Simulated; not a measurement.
# SnNdAu, PBE with spin-orbit coupling: a self-consistent calculation at fixed positions

Program: an electronic-structure code (development build), plane waves with its own PAW datasets. The cell is a crystal's, with a point defect. It was generated, and needn't be a real material.

## Input

Lengths are in Å, energies in eV and positions fractional. Keys for the starting density, mixing and convergence are left out.

```yaml
crystal:
  lattice:
    - [-0.011013, 3.293737, 3.311433]
    - [3.322926, -0.013886, 3.314307]
    - [3.392457, 3.366141, -0.083417]
  atoms:
    - { symbol: Sn, position: [0.011042, 0.959345, 0.04083] }
    - { symbol: Nd, position: [0.510539, 0.50671, 0.503764], spin: 3, spin_axis: [0.70975, 0.70424, -0.01745] }
    - { symbol: Au, position: [0.298132, 0.253403, 0.226032] }
kpoints:
  mp_grid: { grid: [5, 5, 5], shift: [0.5, 0.0, 0.5] }
magnetization:
  noncollinear: true
  spin_orbit: true
scf:
  occupations: { method: fermi_dirac, width: 0.0252 }
hamiltonian:
  pseudopotentials: { kind: paw_fr }
  xc: pbe
basis:
  ecutwfc: 420
```

## Result

- Free energy: -26553.3757 eV per cell, -8851.1252 eV per atom (its zero depends on the PAW datasets)
- Energy extrapolated to zero smearing: -26553.3736 eV per cell
- Valence electrons: 47
- k-points at the start of the run: 125
- Spin: spinor wavefunctions
- Total spin moment of the cell: about (2.3, -1.8, 0.5) μB

Electrons near each atom are the smooth valence density's integral over a sphere (radii in Å: Sn 1.40, Nd 1.40, Au 1.40). The spheres may overlap, only waves up to 11 Å⁻¹ are summed, and the values aren't ionic charges. The spin moments are the program's own, under a smooth weight round each atom that overlaps its neighbours', so an atom can show some of a neighbour's spin and they needn't add up to the total.

| Atom | Electrons | Spin moment (x, y, z), μB |
|---|---|---|
| Sn 1 | 12.37 | -0.02, 0.01, 0.00 |
| Nd 2 | 11.62 | 2.21, -1.65, 0.44 |
| Au 3 | 18.07 | -0.01, 0.01, 0.00 |

Long-wave Fourier components of the smooth valence density, as its integral over the cell times exp(-iG·r), in electrons:

| h k l | d, Å | Re | Im |
|---|---|---|---|
| 0 0 1 | 3.957 | 3.08 | -16.4 |
| 0 1 0 | 3.849 | 0.72 | -11.2 |
| 1 0 0 | 3.844 | -2.88 | -13.5 |
| 1 1 1 | 3.828 | 3.78 | 14.2 |
| 0 1 1 | 3.362 | 3.69 | -2.14 |
| 1 1 0 | 3.353 | 4.06 | 4.91 |
| 1 0 1 | 3.336 | 3.20 | -1.58 |
| 1 0 -1 | 2.403 | 19.3 | -3.02 |
| 0 1 -1 | 2.396 | 19.3 | 1.50 |
| 1 1 2 | 2.388 | 19.8 | -3.00 |
| 1 -1 0 | 2.348 | 19.1 | -4.60 |
| 1 2 1 | 2.347 | 19.4 | -1.35 |
| 2 1 1 | 2.335 | 18.5 | -5.81 |
| 0 1 2 | 2.053 | -0.23 | 5.85 |

This state isn't known to be the ground state. An open f shell has many self-consistent states, and a run often ends in a higher one.
